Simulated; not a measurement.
# MgSc6As4, r2SCAN: a self-consistent calculation at fixed positions

Program: an electronic-structure code (development build), plane waves with its own PAW datasets. The cell is a known structure type with other elements put in, at an estimated volume. It was generated, and needn't be a real material.

## Input

Lengths are in Å, energies in eV and positions fractional. Keys for the starting density, mixing and convergence are left out.

```yaml
crystal:
  lattice:
    - [3.896469, 6.748882, 0.0]
    - [-3.896469, 6.748882, 0.0]
    - [0.0, 0.0, 3.871282]
  atoms:
    - { symbol: Mg, position: [0.0, 0.0, 0.0] }
    - { symbol: Sc, position: [0.5346, 0.9308, 0.0] }
    - { symbol: Sc, position: [0.9308, 0.5346, 0.0] }
    - { symbol: Sc, position: [0.5346, 0.5346, 0.0] }
    - { symbol: Sc, position: [0.1939, 0.6122, 0.5] }
    - { symbol: Sc, position: [0.6122, 0.1939, 0.5] }
    - { symbol: Sc, position: [0.1939, 0.1939, 0.5] }
    - { symbol: As, position: [0.3333, 0.3334, 0.0] }
    - { symbol: As, position: [0.8133, 0.3734, 0.5] }
    - { symbol: As, position: [0.3734, 0.8133, 0.5] }
    - { symbol: As, position: [0.8133, 0.8133, 0.5] }
kpoints:
  mp_grid: { grid: [3, 3, 5], shift: [0.0, 0.0, 0.5] }
magnetization:
  spin_polarized: false
scf:
  occupations: { method: fermi_dirac }
  lower_state_search: "off"
hamiltonian:
  pseudopotentials: { kind: paw }
  xc: r2scan
basis:
  ecutwfc: 500
```

## Result

- Free energy: -34238.0021 eV per cell, -3112.5456 eV per atom (its zero depends on the PAW datasets)
- Energy extrapolated to zero smearing: -34237.8843 eV per cell
- Valence electrons: 136
- k-points at the start of the run: 12
- Spin: not polarised

Electrons near each atom are the smooth valence density's integral over a sphere (radii in Å: Mg 1.40, Sc 1.40, As 1.40). The spheres may overlap, only waves up to 11 Å⁻¹ are summed, and the values aren't ionic charges.

| Atom | Electrons |
|---|---|
| Mg 1 | 8.76 |
| Sc 2 | 9.76 |
| Sc 3 | 9.76 |
| Sc 4 | 9.76 |
| Sc 5 | 9.80 |
| Sc 6 | 9.80 |
| Sc 7 | 9.80 |
| As 8 | 14.57 |
| As 9 | 14.45 |
| As 10 | 14.45 |
| As 11 | 14.45 |

Long-wave Fourier components of the smooth valence density, as its integral over the cell times exp(-iG·r), in electrons:

| h k l | d, Å | Re | Im |
|---|---|---|---|
| 0 1 0 | 6.749 | -7.53 | 0.01 |
| 1 0 0 | 6.749 | -7.52 | 0.01 |
| 1 1 0 | 6.749 | -7.52 | -0.01 |
| 1 -1 0 | 3.897 | -0.73 | 0.01 |
| 1 2 0 | 3.897 | -0.73 | -0.01 |
| 2 1 0 | 3.897 | -0.73 | 0.00 |
| 0 0 1 | 3.871 | -15.7 | 0.00 |
| 0 2 0 | 3.374 | -5.86 | 19.5 |
| 2 0 0 | 3.374 | -5.88 | 19.5 |
| 2 2 0 | 3.374 | -5.88 | -19.5 |
| 0 1 1 | 3.358 | -5.55 | -7.21 |
| 0 1 -1 | 3.358 | -5.55 | -7.21 |
| 1 0 1 | 3.358 | -5.54 | -7.21 |
| 1 0 -1 | 3.358 | -5.54 | -7.21 |

This state isn't known to be the ground state.
